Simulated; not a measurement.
# O3InN, r2SCAN with spin-orbit coupling: a self-consistent calculation at fixed positions

Program: an electronic-structure code (development build), plane waves with its own PAW datasets. The cell is a known structure type with other elements put in, then strained and with its atoms displaced. It was generated, and needn't be a real material.

## Input

Lengths are in Å, energies in eV and positions fractional. Keys for the starting density, mixing and convergence are left out.

```yaml
crystal:
  lattice:
    - [3.693243, 0.04907, 0.035142]
    - [0.04907, 3.870307, -0.146582]
    - [0.035142, -0.146582, 3.823815]
  atoms:
    - { symbol: O, position: [0.497413, 0.529356, 0.0092] }
    - { symbol: O, position: [0.996352, 0.474623, 0.475486] }
    - { symbol: O, position: [0.532238, 0.963612, 0.527292] }
    - { symbol: In, position: [0.993973, 0.005822, 0.008562] }
    - { symbol: "N", position: [0.494087, 0.500933, 0.524564] }
kpoints:
  mp_grid: { grid: [5, 5, 5], shift: [0.0, 0.5, 0.5] }
magnetization:
  noncollinear: true
  spin_orbit: true
scf:
  occupations: { method: fermi_dirac, width: 0.0153 }
hamiltonian:
  pseudopotentials: { kind: paw_fr }
  xc: r2scan
basis:
  ecutwfc: 500
```

## Result

- Free energy: -7681.5392 eV per cell, -1536.3078 eV per atom (its zero depends on the PAW datasets)
- Energy extrapolated to zero smearing: -7681.5386 eV per cell
- Valence electrons: 36
- k-points at the start of the run: 63
- Spin: spinor wavefunctions, with every site's spin moment under 0.01 μB

Electrons near each atom are the smooth valence density's integral over a sphere (radii in Å: O 0.95, In 1.40, N 1.02). The spheres may overlap, only waves up to 11 Å⁻¹ are summed, and the values aren't ionic charges.

| Atom | Electrons |
|---|---|
| O 1 | 5.45 |
| O 2 | 5.46 |
| O 3 | 5.46 |
| In 4 | 10.89 |
| N 5 | 4.30 |

Long-wave Fourier components of the smooth valence density, as its integral over the cell times exp(-iG·r), in electrons:

| h k l | d, Å | Re | Im |
|---|---|---|---|
| 0 1 0 | 3.861 | 0.24 | 0.92 |
| 0 0 1 | 3.815 | 0.37 | -0.13 |
| 1 0 0 | 3.692 | 0.29 | 1.22 |
| 0 1 -1 | 2.824 | 6.00 | -0.51 |
| 1 1 0 | 2.705 | 5.41 | -1.40 |
| 1 0 1 | 2.680 | 5.13 | -2.45 |
| 1 -1 0 | 2.633 | 5.58 | 3.61 |
| 1 0 -1 | 2.627 | 5.21 | 1.24 |
| 0 1 1 | 2.615 | 5.08 | 1.03 |
| 1 1 -1 | 2.248 | 13.6 | 0.26 |
| 1 -1 1 | 2.238 | 12.9 | -0.99 |
| 1 1 1 | 2.167 | 12.8 | -0.20 |
| 1 -1 -1 | 2.103 | 12.2 | -0.58 |
| 0 2 0 | 1.930 | 14.1 | 0.85 |

This state isn't known to be the ground state.
